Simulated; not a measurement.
# B2AuLi3Hg3, PBE: a self-consistent calculation at fixed positions

Program: an electronic-structure code (development build), plane waves with its own PAW datasets. The cell is a stack of two films. It was generated, and needn't be a real material.

## Input

Lengths are in Å, energies in eV and positions fractional. Keys for the starting density, mixing and convergence are left out.

```yaml
crystal:
  lattice:
    - [3.18144, 0.025401, -0.033576]
    - [-0.026902, -3.383429, -0.033622]
    - [-0.136243, 0.128819, 12.957453]
  atoms:
    - { symbol: B, position: [0.288106, 0.933564, 0.033737] }
    - { symbol: B, position: [0.327384, 0.916802, 0.178901] }
    - { symbol: Au, position: [0.816651, 0.496977, 0.122104] }
    - { symbol: Li, position: [0.900499, 0.321679, 0.280066] }
    - { symbol: Li, position: [0.822781, 0.231115, 0.52672] }
    - { symbol: Li, position: [0.8519, 0.225028, 0.791318] }
    - { symbol: Hg, position: [0.302781, 0.773181, 0.411719] }
    - { symbol: Hg, position: [0.441557, 0.735387, 0.659174] }
    - { symbol: Hg, position: [0.314837, 0.740402, 0.88984] }
kpoints:
  mp_grid: { grid: [6, 5, 2], shift: [0.0, 0.0, 0.5] }
magnetization:
  spin_polarized: false
scf:
  occupations: { method: fermi_dirac }
  lower_state_search: "off"
hamiltonian:
  pseudopotentials: { kind: paw }
  xc: pbe
basis:
  ecutwfc: 420
```

## Result

- Free energy: -55512.5242 eV per cell, -6168.0582 eV per atom (its zero depends on the PAW datasets)
- Energy extrapolated to zero smearing: -55512.4799 eV per cell
- Valence electrons: 94
- k-points at the start of the run: 30
- Spin: not polarised

Electrons near each atom are the smooth valence density's integral over a sphere (radii in Å: B 1.15, Au 1.40, Li 1.40, Hg 1.40). The spheres may overlap, only waves up to 11 Å⁻¹ are summed, and the values aren't ionic charges.

| Atom | Electrons |
|---|---|
| B 1 | 2.82 |
| B 2 | 2.67 |
| Au 3 | 18.01 |
| Li 4 | 3.33 |
| Li 5 | 2.86 |
| Li 6 | 2.99 |
| Hg 7 | 18.62 |
| Hg 8 | 18.61 |
| Hg 9 | 18.88 |

Long-wave Fourier components of the smooth valence density, as its integral over the cell times exp(-iG·r), in electrons:

| h k l | d, Å | Re | Im |
|---|---|---|---|
| 0 0 1 | 12.953 | 2.62 | 2.94 |
| 0 0 2 | 6.477 | 2.89 | -1.23 |
| 0 0 3 | 4.318 | -3.18 | -9.99 |
| 0 1 0 | 3.383 | -10.4 | 36.3 |
| 0 1 -1 | 3.289 | 2.98 | -11.5 |
| 0 1 1 | 3.257 | -20.3 | 0.10 |
| 0 0 4 | 3.238 | -36.7 | 20.8 |
| 1 0 0 | 3.181 | -14.1 | -16.2 |
| 1 0 -1 | 3.104 | -2.31 | 22.4 |
| 1 0 1 | 3.074 | 18.6 | -5.85 |
| 0 1 -2 | 3.023 | 12.4 | -7.88 |
| 0 1 2 | 2.974 | -8.65 | 16.0 |
| 1 0 -2 | 2.879 | -24.8 | -4.94 |
| 1 0 2 | 2.831 | 25.9 | -7.07 |

This state isn't known to be the ground state.
